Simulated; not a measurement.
# Co2Se2, BLYP: a self-consistent calculation at fixed positions

Program: an electronic-structure code (development build), plane waves with its own PAW datasets. The cell is a known structure type with other elements put in, at an estimated volume. It was generated, and needn't be a real material.

## Input

Lengths are in Å, energies in eV and positions fractional. Keys for the starting density, mixing and convergence are left out.

```yaml
crystal:
  lattice:
    - [3.628502, 0.0, 0.0]
    - [-1.814251, 3.142377, 0.0]
    - [0.0, 0.0, 5.933739]
  atoms:
    - { symbol: Co, position: [0.0, 0.0, 0.0] }
    - { symbol: Co, position: [0.0, 0.0, 0.5] }
    - { symbol: Se, position: [0.33333, 0.66667, 0.25] }
    - { symbol: Se, position: [0.66666, 0.33333, 0.75] }
kpoints:
  mp_grid: { grid: [6, 6, 3], shift: [0.0, 0.0, 0.0] }
magnetization:
  spin_polarized: false
scf:
  occupations: { method: cold, width: 0.0311 }
  lower_state_search: "off"
hamiltonian:
  pseudopotentials: { kind: paw }
  xc: blyp
basis:
  ecutwfc: 420
```

## Result

- Free energy: -21228.7880 eV per cell, -5307.1970 eV per atom (its zero depends on the PAW datasets)
- Energy extrapolated to zero smearing: -21228.7875 eV per cell
- Valence electrons: 66
- k-points at the start of the run: 14
- Spin: not polarised

Electrons near each atom are the smooth valence density's integral over a sphere (radii in Å: Co 1.39, Se 1.40). The spheres may overlap, only waves up to 11 Å⁻¹ are summed, and the values aren't ionic charges.

| Atom | Electrons |
|---|---|
| Co 1 | 16.53 |
| Co 2 | 16.53 |
| Se 3 | 15.14 |
| Se 4 | 15.14 |

Long-wave Fourier components of the smooth valence density, as its integral over the cell times exp(-iG·r), in electrons:

| h k l | d, Å | Re | Im |
|---|---|---|---|
| 1 0 0 | 3.142 | 14.6 | 0.00 |
| 1 -1 0 | 3.142 | 14.6 | 0.00 |
| 0 1 0 | 3.142 | 14.6 | 0.00 |
| 0 0 2 | 2.967 | 3.54 | 0.00 |
| 1 0 1 | 2.777 | -17.9 | 0.00 |
| 1 0 -1 | 2.777 | 17.9 | 0.00 |
| 1 -1 1 | 2.777 | 17.9 | 0.00 |
| 1 -1 -1 | 2.777 | -17.9 | 0.00 |
| 0 1 1 | 2.777 | 17.9 | 0.00 |
| 0 1 -1 | 2.777 | -17.9 | 0.00 |
| 0 1 2 | 2.157 | 28.8 | 0.00 |
| 0 1 -2 | 2.157 | 28.8 | 0.00 |
| 1 0 2 | 2.157 | 28.8 | 0.00 |
| 1 0 -2 | 2.157 | 28.8 | 0.00 |

This state isn't known to be the ground state.
